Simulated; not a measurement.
# Te6Rb2Hf2Ag2, PBE: a self-consistent calculation at fixed positions

Program: an electronic-structure code (development build), plane waves with its own PAW datasets. The cell is strained, with displaced atoms. It was generated, and needn't be a real material.

## Input

Lengths are in Å, energies in eV and positions fractional. Keys for the starting density, mixing and convergence are left out.

```yaml
crystal:
  lattice:
    - [8.715494, -0.102522, -0.02524]
    - [-0.048049, 4.19261, 0.015127]
    - [-3.884231, 0.081645, 9.946097]
  atoms:
    - { symbol: Te, position: [0.085592, 0.764133, 0.854837] }
    - { symbol: Te, position: [0.904541, 0.223243, 0.130596] }
    - { symbol: Rb, position: [0.73862, 0.234399, 0.706926] }
    - { symbol: Rb, position: [0.243607, 0.790889, 0.272762] }
    - { symbol: Te, position: [0.465331, 0.268189, 0.129574] }
    - { symbol: Te, position: [0.548005, 0.753754, 0.882385] }
    - { symbol: Hf, position: [0.692311, 0.776938, 0.166943] }
    - { symbol: Hf, position: [0.28989, 0.240537, 0.846156] }
    - { symbol: Te, position: [0.744684, 0.739117, 0.444879] }
    - { symbol: Te, position: [0.287495, 0.254006, 0.560425] }
    - { symbol: Ag, position: [0.093949, 0.709624, 0.614621] }
    - { symbol: Ag, position: [0.933187, 0.271747, 0.400801] }
kpoints:
  mp_grid: { grid: [3, 4, 2], shift: [0.0, 0.5, 0.0] }
magnetization:
  spin_polarized: false
scf:
  occupations: { method: fermi_dirac }
  lower_state_search: "off"
hamiltonian:
  pseudopotentials: { kind: paw }
  xc: pbe
basis:
  ecutwfc: 420
```

## Result

- Free energy: -95046.4913 eV per cell, -7920.5409 eV per atom (its zero depends on the PAW datasets)
- Energy extrapolated to zero smearing: -95046.4871 eV per cell
- Valence electrons: 204
- k-points at the start of the run: 12
- Spin: not polarised

Electrons near each atom are the smooth valence density's integral over a sphere (radii in Å: Te 1.40, Rb 1.40, Hf 1.40, Ag 1.40). The spheres may overlap, only waves up to 11 Å⁻¹ are summed, and the values aren't ionic charges.

| Atom | Electrons |
|---|---|
| Te 1 | 14.32 |
| Te 2 | 14.22 |
| Rb 3 | 7.48 |
| Rb 4 | 7.48 |
| Te 5 | 14.32 |
| Te 6 | 14.24 |
| Hf 7 | 23.94 |
| Hf 8 | 23.88 |
| Te 9 | 14.21 |
| Te 10 | 14.14 |
| Ag 11 | 18.14 |
| Ag 12 | 18.09 |

Long-wave Fourier components of the smooth valence density, as its integral over the cell times exp(-iG·r), in electrons:

| h k l | d, Å | Re | Im |
|---|---|---|---|
| 0 0 1 | 9.935 | 7.47 | 0.62 |
| 1 0 0 | 8.108 | 8.64 | -1.11 |
| 1 0 -1 | 7.845 | -83.8 | -2.71 |
| 1 0 1 | 5.389 | 18.1 | 2.81 |
| 1 0 -2 | 5.161 | -11.8 | -3.52 |
| 0 0 2 | 4.967 | -7.62 | -1.72 |
| 2 0 -1 | 4.353 | -4.46 | -0.97 |
| 0 1 0 | 4.192 | 1.73 | -0.58 |
| 2 0 0 | 4.054 | -20.5 | -4.22 |
| 2 0 -2 | 3.923 | 18.6 | 8.72 |
| 0 1 1 | 3.872 | 9.51 | -3.23 |
| 0 1 -1 | 3.852 | 7.76 | 3.52 |
| 1 -1 0 | 3.753 | 26.1 | 2.83 |
| 1 -1 -1 | 3.735 | -13.0 | 5.77 |

This state isn't known to be the ground state.
